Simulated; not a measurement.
# Cs2Au2Cl6, PBEsol with spin-orbit coupling: a self-consistent calculation at fixed positions

Program: an electronic-structure code (development build), plane waves with its own PAW datasets. The cell is strained, with displaced atoms. It was generated, and needn't be a real material.

## Input

Lengths are in Å, energies in eV and positions fractional. Keys for the starting density, mixing and convergence are left out.

```yaml
crystal:
  lattice:
    - [0.102199, 5.162209, 5.266256]
    - [5.427987, -0.130428, 5.498882]
    - [4.990487, 4.957336, 0.307071]
  atoms:
    - { symbol: Cs, position: [0.256648, 0.226747, 0.254229] }
    - { symbol: Cs, position: [0.772031, 0.690227, 0.78742] }
    - { symbol: Au, position: [0.011493, 0.002197, 0.993054] }
    - { symbol: Au, position: [0.517038, 0.448982, 0.524658] }
    - { symbol: Cl, position: [0.783914, 0.217596, 0.264273] }
    - { symbol: Cl, position: [0.223236, 0.764651, 0.74466] }
    - { symbol: Cl, position: [0.266023, 0.737617, 0.270778] }
    - { symbol: Cl, position: [0.764616, 0.224546, 0.75406] }
    - { symbol: Cl, position: [0.244016, 0.230061, 0.772208] }
    - { symbol: Cl, position: [0.755629, 0.800139, 0.222689] }
kpoints:
  mp_grid: { grid: [3, 3, 3], shift: [0.5, 0.5, 0.0] }
magnetization:
  noncollinear: true
  spin_orbit: true
scf:
  occupations: { method: fermi_dirac }
hamiltonian:
  pseudopotentials: { kind: paw_fr }
  xc: pbesol
basis:
  ecutwfc: 420
```

## Result

- Free energy: -43642.1090 eV per cell, -4364.2109 eV per atom (its zero depends on the PAW datasets)
- Energy extrapolated to zero smearing: -43642.0763 eV per cell
- Valence electrons: 98
- k-points at the start of the run: 14
- Spin: spinor wavefunctions, with every site's spin moment under 0.01 μB

Electrons near each atom are the smooth valence density's integral over a sphere (radii in Å: Cs 1.40, Au 1.40, Cl 1.28). The spheres may overlap, only waves up to 11 Å⁻¹ are summed, and the values aren't ionic charges.

| Atom | Electrons |
|---|---|
| Cs 1 | 6.69 |
| Cs 2 | 6.68 |
| Au 3 | 17.81 |
| Au 4 | 17.66 |
| Cl 5 | 6.20 |
| Cl 6 | 6.15 |
| Cl 7 | 6.15 |
| Cl 8 | 6.23 |
| Cl 9 | 6.23 |
| Cl 10 | 6.19 |

Long-wave Fourier components of the smooth valence density, as the integral over the cell of the density times exp(-iG·r), in electrons:

| h k l | d, Å | Re | Im |
|---|---|---|---|
| 0 1 0 | 6.272 | 4.21 | -5.90 |
| 1 1 1 | 6.061 | -1.74 | -1.70 |
| 1 0 0 | 5.913 | 3.25 | 0.45 |
| 0 0 1 | 5.603 | 1.90 | 3.09 |
| 1 1 0 | 5.207 | 31.0 | 1.61 |
| 0 1 1 | 5.129 | 30.6 | 0.80 |
| 1 0 1 | 5.116 | 30.4 | -0.39 |
| 1 2 1 | 3.861 | 26.5 | 8.56 |
| 1 -1 0 | 3.749 | 25.5 | -5.98 |
| 2 1 1 | 3.686 | 26.2 | -0.76 |
| 0 1 -1 | 3.614 | 24.4 | 8.33 |
| 1 1 2 | 3.508 | 25.6 | -1.18 |
| 1 0 -1 | 3.477 | 25.4 | -0.66 |
| 0 2 1 | 3.244 | 3.51 | -5.65 |

This state isn't known to be the ground state.
